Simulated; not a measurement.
# Bi2, PBE: a self-consistent calculation at fixed positions

Program: an electronic-structure code (development build), plane waves with its own PAW datasets. The system is an isolated atom, molecule or cluster in a periodic box.

## Input

Lengths are in Å, energies in eV and positions fractional. Keys for the starting density, mixing and convergence are left out.

```yaml
crystal:
  lattice:
    - [11.704658, 0.0, 0.0]
    - [0.0, 11.704658, 0.0]
    - [0.0, 0.0, 11.704658]
  atoms:
    - { symbol: Bi, position: [0.5, 0.5, 0.398589021], spin: 1.0 }
    - { symbol: Bi, position: [0.5, 0.5, 0.601410979], spin: 1.0 }
kpoints:
  mp_grid: { grid: [1, 1, 1], shift: [0.0, 0.0, 0.0] }
magnetization:
  spin_polarized: true
scf:
  occupations: { method: fermi_dirac }
hamiltonian:
  pseudopotentials: { kind: paw }
  xc: pbe
basis:
  ecutwfc: 420
```

## Result

- Free energy: -24790.1104 eV per cell, -12395.0552 eV per atom (its zero depends on the PAW datasets)
- Energy extrapolated to zero smearing: -24790.1104 eV per cell
- Valence electrons: 30
- k-points at the start of the run: 1
- Spin: collinear, with every site's spin moment under 0.01 μB

Electrons near each atom are the smooth valence density's integral over a sphere (radii in Å: Bi 1.40). The spheres may overlap, only waves up to 11 Å⁻¹ are summed, and the values aren't ionic charges.

| Atom | Electrons |
|---|---|
| Bi 1 | 13.03 |
| Bi 2 | 13.03 |

Long-wave Fourier components of the smooth valence density, as its integral over the cell times exp(-iG·r), in electrons:

| h k l | d, Å | Re | Im |
|---|---|---|---|
| 0 0 1 | 11.705 | -22.9 | 0.00 |
| 0 1 0 | 11.705 | -28.5 | 0.00 |
| 1 0 0 | 11.705 | -28.5 | 0.00 |
| 0 1 1 | 8.276 | 21.8 | 0.00 |
| 0 1 -1 | 8.276 | 21.8 | 0.00 |
| 1 0 1 | 8.276 | 21.8 | 0.00 |
| 1 0 -1 | 8.276 | 21.8 | 0.00 |
| 1 1 0 | 8.276 | 27.2 | 0.00 |
| 1 -1 0 | 8.276 | 27.2 | 0.00 |
| 1 1 1 | 6.758 | -20.8 | 0.00 |
| 1 1 -1 | 6.758 | -20.8 | 0.00 |
| 1 -1 1 | 6.758 | -20.8 | 0.00 |
| 1 -1 -1 | 6.758 | -20.8 | 0.00 |
| 0 0 2 | 5.852 | 7.35 | 0.00 |

This state isn't known to be the ground state.
